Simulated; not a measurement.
# ZnO4C4H4, r2SCAN: a self-consistent calculation at fixed positions

Program: an electronic-structure code (development build), plane waves with its own PAW datasets. The cell matches entry 7012468 of the Crystallography Open Database, at 1.042 times its volume per atom.

## Input

Lengths are in Å, energies in eV and positions fractional. Keys for the starting density, mixing and convergence are left out.

```yaml
crystal:
  lattice:
    - [3.845472, 3.033943, 0.0]
    - [3.845472, -3.033943, 0.0]
    - [2.012868, 0.0, -6.012341]
  atoms:
    - { symbol: Zn, position: [0.9956, 0.0044, 0.0] }
    - { symbol: O, position: [0.8061, 0.2007, 0.7488] }
    - { symbol: O, position: [0.7993, 0.1939, 0.2512] }
    - { symbol: C, position: [0.392, 0.414, 0.5863] }
    - { symbol: C, position: [0.586, 0.608, 0.4137] }
    - { symbol: H, position: [0.231, 0.538, 0.6679] }
    - { symbol: H, position: [0.462, 0.769, 0.3321] }
    - { symbol: H, position: [0.299541, 0.301958, 0.50174] }
    - { symbol: H, position: [0.698042, 0.700459, 0.49826] }
    - { symbol: C, position: [0.5435, 0.1941, 0.7576] }
    - { symbol: C, position: [0.8059, 0.4565, 0.2424] }
    - { symbol: O, position: [0.4096, 0.0128, 0.9029] }
    - { symbol: O, position: [0.9872, 0.5904, 0.0971] }
kpoints:
  mp_grid: { grid: [4, 4, 3], shift: [0.0, 0.0, 0.0] }
magnetization:
  spin_polarized: false
scf:
  occupations: { method: fermi_dirac }
  lower_state_search: "off"
hamiltonian:
  pseudopotentials: { kind: paw }
  xc: r2scan
basis:
  ecutwfc: 500
```

## Result

- Free energy: -6670.1369 eV per cell, -513.0875 eV per atom (its zero depends on the PAW datasets)
- Energy extrapolated to zero smearing: -6670.1369 eV per cell
- Valence electrons: 56
- k-points at the start of the run: 17
- Spin: not polarised

Electrons near each atom are the smooth valence density's integral over a sphere (radii in Å: Zn 1.40, O 0.95, C 1.06, H 0.66). The spheres may overlap, only waves up to 11 Å⁻¹ are summed, and the values aren't ionic charges.

| Atom | Electrons |
|---|---|
| Zn 1 | 11.67 |
| O 2 | 5.96 |
| O 3 | 5.96 |
| C 4 | 4.77 |
| C 5 | 4.77 |
| H 6 | 1.01 |
| H 7 | 1.01 |
| H 8 | 0.88 |
| H 9 | 0.88 |
| C 10 | 5.42 |
| C 11 | 5.42 |
| O 12 | 5.97 |
| O 13 | 5.97 |

Long-wave Fourier components of the smooth valence density, as its integral over the cell times exp(-iG·r), in electrons:

| h k l | d, Å | Re | Im |
|---|---|---|---|
| 0 0 1 | 6.012 | 11.5 | 0.00 |
| 0 1 0 | 4.665 | 6.00 | -10.2 |
| 1 0 0 | 4.665 | 6.00 | 10.2 |
| 0 1 1 | 4.112 | 21.2 | 8.75 |
| 1 0 1 | 4.112 | 21.2 | -8.75 |
| 1 1 1 | 3.678 | -4.53 | 0.00 |
| 1 1 0 | 3.647 | 10.8 | 0.00 |
| 0 1 -1 | 3.369 | 8.43 | -6.15 |
| 1 0 -1 | 3.369 | 8.43 | 6.15 |
| 1 -1 0 | 3.034 | -2.57 | -0.79 |
| 0 0 2 | 3.006 | 1.35 | 0.00 |
| 0 1 2 | 2.799 | 4.72 | 18.9 |
| 1 0 2 | 2.799 | 4.72 | -18.9 |
| 1 1 2 | 2.796 | 5.12 | 0.00 |

This state isn't known to be the ground state.
